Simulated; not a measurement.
# C6Y4Zr3, a composed functional: a self-consistent calculation at fixed positions

Program: an electronic-structure code (development build), plane waves with its own PAW datasets. The cell is a known structure type with other elements put in, at an estimated volume. It was generated, and needn't be a real material.

## Input

Lengths are in Å, energies in eV and positions fractional. Keys for the starting density, mixing and convergence are left out.

```yaml
crystal:
  lattice:
    - [1.83609, 3.180188, 0.0]
    - [-1.83609, 3.180188, 0.0]
    - [0.0, -2.120129, 18.067952]
  atoms:
    - { symbol: C, position: [0.0, 0.0, 0.0] }
    - { symbol: "Y", position: [0.5362, 0.5362, 0.6086] }
    - { symbol: C, position: [0.3871, 0.3871, 0.1613] }
    - { symbol: Zr, position: [0.9173, 0.9173, 0.7519] }
    - { symbol: C, position: [0.2194, 0.2194, 0.6582] }
    - { symbol: "Y", position: [0.4474, 0.4474, 0.3422] }
    - { symbol: C, position: [0.6091, 0.6091, 0.8273] }
    - { symbol: C, position: [0.4976, 0.4976, 0.4928] }
    - { symbol: "Y", position: [0.0731, 0.0731, 0.2193] }
    - { symbol: C, position: [0.112, 0.112, 0.336] }
    - { symbol: "Y", position: [0.1545, 0.1545, 0.4635] }
    - { symbol: Zr, position: [0.3047, 0.3047, 0.9141] }
    - { symbol: Zr, position: [0.6925, 0.6925, 0.0775] }
kpoints:
  mp_grid: { grid: [6, 6, 1], shift: [0.0, 0.0, 0.5] }
magnetization:
  spin_polarized: false
scf:
  occupations: { method: fermi_dirac }
  lower_state_search: "off"
hamiltonian:
  pseudopotentials: { kind: paw }
  xc: { exchange: { rpw86: 0.71, slater: 0.29 }, correlation: lyp }
basis:
  ecutwfc: 420
```

## Result

- Free energy: -29325.4373 eV per cell, -2255.8029 eV per atom (its zero depends on the PAW datasets)
- Energy extrapolated to zero smearing: -29325.3847 eV per cell
- Valence electrons: 104
- k-points at the start of the run: 13
- Spin: not polarised

Electrons near each atom are the smooth valence density's integral over a sphere (radii in Å: C 1.06, Y 1.40, Zr 1.40). The spheres may overlap, only waves up to 11 Å⁻¹ are summed, and the values aren't ionic charges.

| Atom | Electrons |
|---|---|
| C 1 | 3.54 |
| Y 2 | 9.42 |
| C 3 | 3.72 |
| Zr 4 | 9.80 |
| C 5 | 3.72 |
| Y 6 | 9.63 |
| C 7 | 3.55 |
| C 8 | 4.04 |
| Y 9 | 9.43 |
| C 10 | 4.23 |
| Y 11 | 9.55 |
| Zr 12 | 9.73 |
| Zr 13 | 9.82 |

Long-wave Fourier components of the smooth valence density, as its integral over the cell times exp(-iG·r), in electrons:

| h k l | d, Å | Re | Im |
|---|---|---|---|
| 0 0 1 | 18.068 | -2.32 | -3.04 |
| 0 0 2 | 9.034 | -1.41 | 0.81 |
| 0 0 3 | 6.023 | 1.39 | -2.38 |
| 0 0 4 | 4.517 | -2.21 | 1.36 |
| 0 0 5 | 3.614 | -3.30 | 0.32 |
| 1 0 0 | 3.175 | -3.03 | -9.25 |
| 0 1 0 | 3.175 | -3.03 | -9.25 |
| 1 1 -1 | 3.175 | -3.03 | 9.25 |
| 1 0 -1 | 3.159 | 8.89 | 7.22 |
| 0 1 -1 | 3.159 | 8.89 | 7.22 |
| 1 1 0 | 3.159 | 8.89 | -7.22 |
| 1 0 1 | 3.096 | -2.11 | 5.66 |
| 0 1 1 | 3.096 | -2.11 | 5.66 |
| 1 1 -2 | 3.096 | -2.11 | -5.66 |

This state isn't known to be the ground state.
